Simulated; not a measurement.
# NaMnO2, a composed functional: a self-consistent calculation at fixed positions

Program: an electronic-structure code (development build), plane waves with its own PAW datasets. The cell is a known structure type with other elements put in, at an estimated volume. It was generated, and needn't be a real material.

## Input

Lengths are in Å, energies in eV and positions fractional. Keys for the starting density, mixing and convergence are left out.

```yaml
crystal:
  lattice:
    - [1.4455875, 2.50383058, 0.0]
    - [-1.4455875, 2.50383058, 0.0]
    - [0.0, -1.66922073, 5.33610367]
  atoms:
    - { symbol: Na, position: [0.0, 0.0, 0.0] }
    - { symbol: Mn, position: [0.5, 0.5, 0.5] }
    - { symbol: O, position: [0.228, 0.228, 0.684] }
    - { symbol: O, position: [0.772, 0.772, 0.316] }
kpoints:
  mp_grid: { grid: [7, 7, 4], shift: [0.5, 0.5, 0.5] }
magnetization:
  spin_polarized: false
scf:
  occupations: { method: fermi_dirac }
  lower_state_search: "off"
hamiltonian:
  pseudopotentials: { kind: paw }
  xc: { exchange: slater, correlation: pbe }
basis:
  ecutwfc: 420
```

## Result

- Free energy: -6365.9079 eV per cell, -1591.4770 eV per atom (its zero depends on the PAW datasets)
- Energy extrapolated to zero smearing: -6365.8058 eV per cell
- Valence electrons: 36
- k-points at the start of the run: 56
- Spin: not polarised

Electrons near each atom are the smooth valence density's integral over a sphere (radii in Å: Na 1.40, Mn 1.40, O 0.95). The spheres may overlap, only waves up to 11 Å⁻¹ are summed, and the values aren't ionic charges.

| Atom | Electrons |
|---|---|
| Na 1 | 8.57 |
| Mn 2 | 15.85 |
| O 3 | 5.68 |
| O 4 | 5.68 |

Long-wave Fourier components of the smooth valence density, as the integral over the cell of the density times exp(-iG·r), in electrons:

| h k l | d, Å | Re | Im |
|---|---|---|---|
| 0 0 1 | 5.336 | -9.57 | 0.00 |
| 0 0 2 | 2.668 | 10.2 | 0.00 |
| 0 1 0 | 2.474 | -1.93 | 0.00 |
| 1 0 0 | 2.474 | -1.93 | 0.00 |
| 1 1 -1 | 2.474 | -1.93 | 0.00 |
| 0 1 -1 | 2.390 | 7.71 | 0.00 |
| 1 0 -1 | 2.390 | 7.71 | 0.00 |
| 1 1 0 | 2.390 | 7.71 | 0.00 |
| 0 1 1 | 2.123 | 18.9 | 0.00 |
| 1 0 1 | 2.123 | 18.9 | 0.00 |
| 1 1 -2 | 2.123 | 18.9 | 0.00 |
| 0 1 -2 | 1.972 | 1.55 | 0.00 |
| 1 0 -2 | 1.972 | 1.55 | 0.00 |
| 1 1 1 | 1.972 | 1.55 | 0.00 |

This state isn't known to be the ground state. Spin polarisation was switched off, and a magnetic state may lie much lower.
